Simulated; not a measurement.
# Rh4Si4Nb4, r2SCAN: a self-consistent calculation at fixed positions

Program: an electronic-structure code (development build), plane waves with its own PAW datasets. The cell is disordered. It was generated, and needn't be a real material.

## Input

Lengths are in Å, energies in eV and positions fractional. Keys for the starting density, mixing and convergence are left out.

```yaml
crystal:
  lattice:
    - [5.425867, 1.151583, 1.295152]
    - [-0.163578, 5.134474, 0.344292]
    - [-0.692267, -0.110327, 6.547707]
  atoms:
    - { symbol: Rh, position: [0.77183, 0.359411, 0.454223] }
    - { symbol: Rh, position: [0.233141, 0.219751, 0.924708] }
    - { symbol: Rh, position: [0.666445, 0.761495, 0.70358] }
    - { symbol: Rh, position: [0.643516, 0.294591, 0.825917] }
    - { symbol: Si, position: [0.099691, 0.355867, 0.241941] }
    - { symbol: Si, position: [0.806625, 0.137366, 0.129343] }
    - { symbol: Si, position: [0.756652, 0.785569, 0.335654] }
    - { symbol: Si, position: [0.710425, 0.564991, 0.076783] }
    - { symbol: Nb, position: [0.421921, 0.143535, 0.432248] }
    - { symbol: Nb, position: [0.096122, 0.735179, 0.012372] }
    - { symbol: Nb, position: [0.036353, 0.003211, 0.658579] }
    - { symbol: Nb, position: [0.30515, 0.676036, 0.371037] }
kpoints:
  mp_grid: { grid: [3, 4, 3], shift: [0.5, 0.5, 0.0] }
magnetization:
  spin_polarized: false
scf:
  occupations: { method: fermi_dirac, width: 0.0693 }
  lower_state_search: "off"
hamiltonian:
  pseudopotentials: { kind: paw }
  xc: r2scan
basis:
  ecutwfc: 500
```

## Result

- Free energy: -46467.2339 eV per cell, -3872.2695 eV per atom (its zero depends on the PAW datasets)
- Energy extrapolated to zero smearing: -46467.1648 eV per cell
- Valence electrons: 136
- k-points at the start of the run: 18
- Spin: not polarised

Electrons near each atom are the smooth valence density's integral over a sphere (radii in Å: Rh 1.40, Si 1.40, Nb 1.40). The spheres may overlap, only waves up to 11 Å⁻¹ are summed, and the values aren't ionic charges.

| Atom | Electrons |
|---|---|
| Rh 1 | 17.06 |
| Rh 2 | 16.54 |
| Rh 3 | 16.39 |
| Rh 4 | 16.71 |
| Si 5 | 4.64 |
| Si 6 | 4.24 |
| Si 7 | 4.38 |
| Si 8 | 4.13 |
| Nb 9 | 11.80 |
| Nb 10 | 11.73 |
| Nb 11 | 11.61 |
| Nb 12 | 11.63 |

Long-wave Fourier components of the smooth valence density, as the integral over the cell of the density times exp(-iG·r), in electrons:

| h k l | d, Å | Re | Im |
|---|---|---|---|
| 0 0 1 | 6.532 | -7.78 | 17.3 |
| 1 0 0 | 5.559 | -4.23 | 7.40 |
| 0 1 0 | 5.056 | -0.08 | -14.0 |
| 1 0 1 | 4.496 | -4.28 | -18.6 |
| 1 1 0 | 4.133 | 7.98 | -5.34 |
| 0 1 1 | 4.060 | 4.00 | 7.18 |
| 1 0 -1 | 4.012 | 23.7 | -11.7 |
| 0 1 -1 | 3.939 | -5.37 | -12.7 |
| 1 1 1 | 3.681 | -3.57 | 9.94 |
| 1 -1 0 | 3.442 | 2.05 | -17.8 |
| 1 1 -1 | 3.330 | -11.1 | 14.7 |
| 0 0 2 | 3.266 | 7.60 | 22.2 |
| 1 -1 1 | 3.110 | 13.3 | 16.8 |
| 1 -1 -1 | 2.984 | 5.05 | -22.4 |

This state isn't known to be the ground state.
